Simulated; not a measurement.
# O4Ba2Hf, PBEsol with spin-orbit coupling: a self-consistent calculation at fixed positions

Program: an electronic-structure code (development build), plane waves with its own PAW datasets. The cell is a known structure type with other elements put in, at an estimated volume. It was generated, and needn't be a real material.

## Input

Lengths are in Å, energies in eV and positions fractional. Keys for the starting density, mixing and convergence are left out.

```yaml
crystal:
  lattice:
    - [0.0, 4.260468, 0.0]
    - [4.260468, 0.0, 0.0]
    - [2.130234, 2.130234, -6.883931]
  atoms:
    - { symbol: O, position: [0.172, 0.172, 0.656] }
    - { symbol: O, position: [0.828, 0.828, 0.344] }
    - { symbol: Ba, position: [0.3524, 0.3524, 0.2952] }
    - { symbol: Ba, position: [0.6476, 0.6476, 0.7048] }
    - { symbol: Hf, position: [0.0, 0.0, 0.0] }
    - { symbol: O, position: [0.5, 0.0, 0.0] }
    - { symbol: O, position: [0.0, 0.5, 0.0] }
kpoints:
  mp_grid: { grid: [5, 5, 3], shift: [0.5, 0.5, 0.0] }
magnetization:
  noncollinear: true
  spin_orbit: true
scf:
  occupations: { method: cold, width: 0.1521 }
hamiltonian:
  pseudopotentials: { kind: paw_fr }
  xc: pbesol
basis:
  ecutwfc: 420
```

## Result

- Free energy: -29605.4456 eV per cell, -4229.3494 eV per atom (its zero depends on the PAW datasets)
- Energy extrapolated to zero smearing: -29605.4456 eV per cell
- Valence electrons: 70
- k-points at the start of the run: 24
- Spin: spinor wavefunctions, with every site's spin moment under 0.01 μB

Electrons near each atom are the smooth valence density's integral over a sphere (radii in Å: O 0.95, Ba 1.40, Hf 1.40). The spheres may overlap, only waves up to 11 Å⁻¹ are summed, and the values aren't ionic charges.

| Atom | Electrons |
|---|---|
| O 1 | 5.54 |
| O 2 | 5.54 |
| Ba 3 | 7.39 |
| Ba 4 | 7.39 |
| Hf 5 | 24.04 |
| O 6 | 5.68 |
| O 7 | 5.68 |

Long-wave Fourier components of the smooth valence density, as its integral over the cell times exp(-iG·r), in electrons:

| h k l | d, Å | Re | Im |
|---|---|---|---|
| 0 0 1 | 6.884 | 24.2 | 0.00 |
| 0 1 0 | 4.070 | 18.8 | 0.00 |
| 0 1 1 | 4.070 | 18.8 | 0.00 |
| 1 0 0 | 4.070 | 18.8 | 0.00 |
| 1 0 1 | 4.070 | 18.8 | 0.00 |
| 0 0 2 | 3.442 | 17.4 | 0.00 |
| 0 1 2 | 3.122 | 15.3 | 0.00 |
| 0 1 -1 | 3.122 | 15.3 | 0.00 |
| 1 0 2 | 3.122 | 15.3 | 0.00 |
| 1 0 -1 | 3.122 | 15.3 | 0.00 |
| 1 1 1 | 3.013 | 24.4 | 0.00 |
| 1 -1 0 | 3.013 | 24.4 | 0.00 |
| 1 1 0 | 2.760 | 1.40 | 0.00 |
| 1 1 2 | 2.760 | 1.40 | 0.00 |

This state isn't known to be the ground state.
